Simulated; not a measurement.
# KNbO3, r2SCAN +U with spin-orbit coupling: a self-consistent calculation at fixed positions

Program: an electronic-structure code (development build), plane waves with its own PAW datasets. The cell is a known structure type with other elements put in, at an estimated volume. It was generated, and needn't be a real material.

## Input

Lengths are in Å, energies in eV and positions fractional. Keys for the starting density, mixing and convergence are left out.

```yaml
crystal:
  lattice:
    - [4.102122, 0.0, 0.0]
    - [0.0, 4.102122, 0.0]
    - [0.0, 0.0, 4.102122]
  atoms:
    - { symbol: K, position: [0.5, 0.5, 0.5] }
    - { symbol: Nb, position: [0.0, 0.0, 0.0], spin: 1, spin_axis: [0.0, 0.0, 1.0] }
    - { symbol: O, position: [0.5, 0.0, 0.0] }
    - { symbol: O, position: [0.0, 0.5, 0.0] }
    - { symbol: O, position: [0.0, 0.0, 0.5] }
kpoints:
  mp_grid: { grid: [5, 5, 5], shift: [0.5, 0.5, 0.5] }
magnetization:
  noncollinear: true
  spin_orbit: true
scf:
  occupations: { method: fermi_dirac }
hamiltonian:
  pseudopotentials: { kind: paw_fr }
  xc: r2scan
  hubbard:
    projectors: all-electron-ortho-atomic
    sites: [{ species: Nb, l: d, u_eff: 3.17 }]
basis:
  ecutwfc: 500
```

## Result

- Free energy: -7808.4224 eV per cell, -1561.6845 eV per atom (its zero depends on the PAW datasets)
- Energy extrapolated to zero smearing: -7808.4224 eV per cell
- Valence electrons: 40
- k-points at the start of the run: 18
- Spin: spinor wavefunctions, with every site's spin moment under 0.01 μB

Electrons near each atom are the smooth valence density's integral over a sphere (radii in Å: K 1.40, Nb 1.40, O 0.95). The spheres may overlap, only waves up to 11 Å⁻¹ are summed, and the values aren't ionic charges.

| Atom | Electrons |
|---|---|
| K 1 | 7.89 |
| Nb 2 | 11.42 |
| O 3 | 5.74 |
| O 4 | 5.74 |
| O 5 | 5.74 |

Eigenvalues of the Hubbard occupation matrices (spin and orbital together):

- Nb 2 4d: 0.26 0.26 0.26 0.26 0.26 0.26 0.34 0.34 0.34 0.34

Long-wave Fourier components of the smooth valence density, as its integral over the cell times exp(-iG·r), in electrons:

| h k l | d, Å | Re | Im |
|---|---|---|---|
| 0 0 1 | 4.102 | 7.38 | 0.00 |
| 0 1 0 | 4.102 | 7.38 | 0.00 |
| 1 0 0 | 4.102 | 7.38 | 0.00 |
| 0 1 1 | 2.901 | 6.69 | 0.00 |
| 0 1 -1 | 2.901 | 6.69 | 0.00 |
| 1 0 1 | 2.901 | 6.69 | 0.00 |
| 1 0 -1 | 2.901 | 6.69 | 0.00 |
| 1 1 0 | 2.901 | 6.69 | 0.00 |
| 1 -1 0 | 2.901 | 6.69 | 0.00 |
| 1 1 1 | 2.368 | -10.2 | 0.00 |
| 1 1 -1 | 2.368 | -10.2 | 0.00 |
| 1 -1 1 | 2.368 | -10.2 | 0.00 |
| 1 -1 -1 | 2.368 | -10.2 | 0.00 |
| 0 0 2 | 2.051 | 16.5 | 0.00 |

This state isn't known to be the ground state.
